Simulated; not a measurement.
# B2Tb, r2SCAN: a self-consistent calculation at fixed positions

Program: an electronic-structure code (development build), plane waves with its own PAW datasets. The cell is a known structure type with other elements put in, then strained and with its atoms displaced. It was generated, and needn't be a real material.

## Input

Lengths are in Å, energies in eV and positions fractional. Keys for the starting density, mixing and convergence are left out.

```yaml
crystal:
  lattice:
    - [3.370558, 7.0e-05, -0.002904]
    - [-1.685219, 2.924423, 0.002345]
    - [-0.00313, 0.001112, 3.633671]
  atoms:
    - { symbol: B, position: [0.336175, 0.679566, 0.477226] }
    - { symbol: B, position: [0.690629, 0.316957, 0.502479] }
    - { symbol: Tb, position: [0.005963, 0.986404, 0.026115] }
kpoints:
  mp_grid: { grid: [6, 6, 5], shift: [0.0, 0.5, 0.0] }
magnetization:
  spin_polarized: false
scf:
  occupations: { method: fermi_dirac }
  lower_state_search: standard
hamiltonian:
  pseudopotentials: { kind: paw }
  xc: r2scan
basis:
  ecutwfc: 500
```

## Result

- Free energy: -10265.5541 eV per cell, -3421.8514 eV per atom (its zero depends on the PAW datasets)
- Energy extrapolated to zero smearing: -10265.5266 eV per cell
- Valence electrons: 25
- k-points at the start of the run: 90
- Spin: not polarised

Electrons near each atom are the smooth valence density's integral over a sphere (radii in Å: B 1.15, Tb 1.40). The spheres may overlap, only waves up to 11 Å⁻¹ are summed, and the values aren't ionic charges.

| Atom | Electrons |
|---|---|
| B 1 | 2.96 |
| B 2 | 2.94 |
| Tb 3 | 17.08 |

Long-wave Fourier components of the smooth valence density, as the integral over the cell of the density times exp(-iG·r), in electrons:

| h k l | d, Å | Re | Im |
|---|---|---|---|
| 0 0 1 | 3.634 | 9.51 | -2.45 |
| 0 1 0 | 2.925 | 10.1 | 0.96 |
| 1 0 0 | 2.920 | 10.1 | -0.32 |
| 1 -1 0 | 2.920 | 9.49 | -1.22 |
| 0 1 1 | 2.279 | 9.69 | -0.64 |
| 1 -1 -1 | 2.278 | 9.79 | 0.21 |
| 1 0 -1 | 2.278 | 9.66 | 0.99 |
| 0 1 -1 | 2.278 | 9.18 | 2.15 |
| 1 0 1 | 2.275 | 9.30 | -1.78 |
| 1 -1 1 | 2.274 | 9.65 | -2.53 |
| 0 0 2 | 1.817 | 6.67 | -2.03 |
| 1 1 0 | 1.688 | 6.05 | 0.26 |
| 1 -2 0 | 1.688 | 5.96 | -1.23 |
| 2 -1 0 | 1.685 | 6.00 | -0.98 |

This state isn't known to be the ground state. Spin polarisation was switched off, and a magnetic state may lie much lower.
